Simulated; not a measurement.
# Sc2Ag2, PBE: a self-consistent calculation at fixed positions

Program: an electronic-structure code (development build), plane waves with its own PAW datasets. The cell is disordered. It was generated, and needn't be a real material.

## Input

Lengths are in Å, energies in eV and positions fractional. Keys for the starting density, mixing and convergence are left out.

```yaml
crystal:
  lattice:
    - [4.575149, 0.672418, 0.271057]
    - [0.496708, 3.821759, -0.2118]
    - [-0.162681, 0.657885, 4.879042]
  atoms:
    - { symbol: Sc, position: [0.265779, 0.67629, 0.634273] }
    - { symbol: Sc, position: [0.271301, 0.184119, 0.157541] }
    - { symbol: Ag, position: [0.851192, 0.821255, 0.064788] }
    - { symbol: Ag, position: [0.692672, 0.055169, 0.560508] }
kpoints:
  mp_grid: { grid: [4, 5, 4], shift: [0.0, 0.5, 0.0] }
magnetization:
  spin_polarized: false
scf:
  occupations: { method: fermi_dirac }
  lower_state_search: "off"
hamiltonian:
  pseudopotentials: { kind: paw }
  xc: pbe
basis:
  ecutwfc: 420
```

## Result

- Free energy: -19452.0361 eV per cell, -4863.0090 eV per atom (its zero depends on the PAW datasets)
- Energy extrapolated to zero smearing: -19451.9842 eV per cell
- Valence electrons: 60
- k-points at the start of the run: 42
- Spin: not polarised

Electrons near each atom are the smooth valence density's integral over a sphere (radii in Å: Sc 1.40, Ag 1.40). The spheres may overlap, only waves up to 11 Å⁻¹ are summed, and the values aren't ionic charges.

| Atom | Electrons |
|---|---|
| Sc 1 | 9.60 |
| Sc 2 | 9.60 |
| Ag 3 | 18.26 |
| Ag 4 | 18.27 |

Long-wave Fourier components of the smooth valence density, as its integral over the cell times exp(-iG·r), in electrons:

| h k l | d, Å | Re | Im |
|---|---|---|---|
| 0 0 1 | 4.911 | -1.17 | -1.17 |
| 1 0 0 | 4.462 | 1.86 | 10.8 |
| 0 1 0 | 3.711 | 19.5 | 7.93 |
| 1 0 1 | 3.346 | 10.9 | -5.65 |
| 1 1 0 | 3.319 | -6.67 | 25.9 |
| 1 0 -1 | 3.260 | 12.6 | 3.68 |
| 0 1 1 | 3.057 | -5.76 | 5.67 |
| 0 1 -1 | 2.874 | 0.03 | 9.24 |
| 1 1 1 | 2.853 | -15.1 | 7.45 |
| 1 1 -1 | 2.657 | -8.12 | -13.9 |
| 1 -1 0 | 2.541 | 3.62 | 6.21 |
| 0 0 2 | 2.455 | 12.2 | -24.9 |
| 1 -1 -1 | 2.284 | 27.2 | 1.03 |
| 2 0 0 | 2.231 | -19.1 | 4.99 |

This state isn't known to be the ground state.
